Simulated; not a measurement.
# Cr2Cl4, r2SCAN: a self-consistent calculation at fixed positions

Program: an electronic-structure code (development build), plane waves with its own PAW datasets. The cell matches entry 2310476 of the Crystallography Open Database, at 1.016 times its volume per atom.

## Input

Lengths are in Å, energies in eV and positions fractional. Keys for the starting density, mixing and convergence are left out.

```yaml
crystal:
  lattice:
    - [6.65550605, 0.0, 0.0]
    - [0.0, 5.98804554, 0.0]
    - [0.0, 0.0, 3.49813639]
  atoms:
    - { symbol: Cr, position: [0.0, 0.0, 0.0] }
    - { symbol: Cr, position: [0.5, 0.5, 0.5] }
    - { symbol: Cl, position: [0.359, 0.27, 0.0] }
    - { symbol: Cl, position: [0.641, 0.73, 0.0] }
    - { symbol: Cl, position: [0.859, 0.23, 0.5] }
    - { symbol: Cl, position: [0.141, 0.77, 0.5] }
kpoints:
  mp_grid: { grid: [3, 3, 5], shift: [0.5, 0.5, 0.5] }
magnetization:
  spin_polarized: false
scf:
  occupations: { method: fermi_dirac }
  lower_state_search: "off"
hamiltonian:
  pseudopotentials: { kind: paw }
  xc: r2scan
basis:
  ecutwfc: 500
```

## Result

- Free energy: -11101.7548 eV per cell, -1850.2925 eV per atom (its zero depends on the PAW datasets)
- Energy extrapolated to zero smearing: -11101.5360 eV per cell
- Valence electrons: 56
- k-points at the start of the run: 12
- Spin: not polarised

Electrons near each atom are the smooth valence density's integral over a sphere (radii in Å: Cr 1.40, Cl 1.28). The spheres may overlap, only waves up to 11 Å⁻¹ are summed, and the values aren't ionic charges.

| Atom | Electrons |
|---|---|
| Cr 1 | 12.98 |
| Cr 2 | 12.98 |
| Cl 3 | 6.24 |
| Cl 4 | 6.24 |
| Cl 5 | 6.24 |
| Cl 6 | 6.24 |

Long-wave Fourier components of the smooth valence density, as its integral over the cell times exp(-iG·r), in electrons:

| h k l | d, Å | Re | Im |
|---|---|---|---|
| 1 1 0 | 4.452 | 24.1 | 0.00 |
| 1 -1 0 | 4.452 | 24.1 | 0.00 |
| 2 0 0 | 3.328 | 16.8 | 0.00 |
| 1 0 1 | 3.096 | 9.68 | 0.00 |
| 1 0 -1 | 3.096 | 9.68 | 0.00 |
| 0 1 1 | 3.021 | 16.8 | 0.00 |
| 0 1 -1 | 3.021 | 16.8 | 0.00 |
| 0 2 0 | 2.994 | 5.26 | 0.00 |
| 2 1 0 | 2.909 | 13.0 | 0.00 |
| 2 -1 0 | 2.909 | -13.0 | 0.00 |
| 1 1 1 | 2.751 | -9.27 | 0.00 |
| 1 1 -1 | 2.751 | -9.27 | 0.00 |
| 1 -1 1 | 2.751 | 9.27 | 0.00 |
| 1 -1 -1 | 2.751 | 9.27 | 0.00 |

This state isn't known to be the ground state.
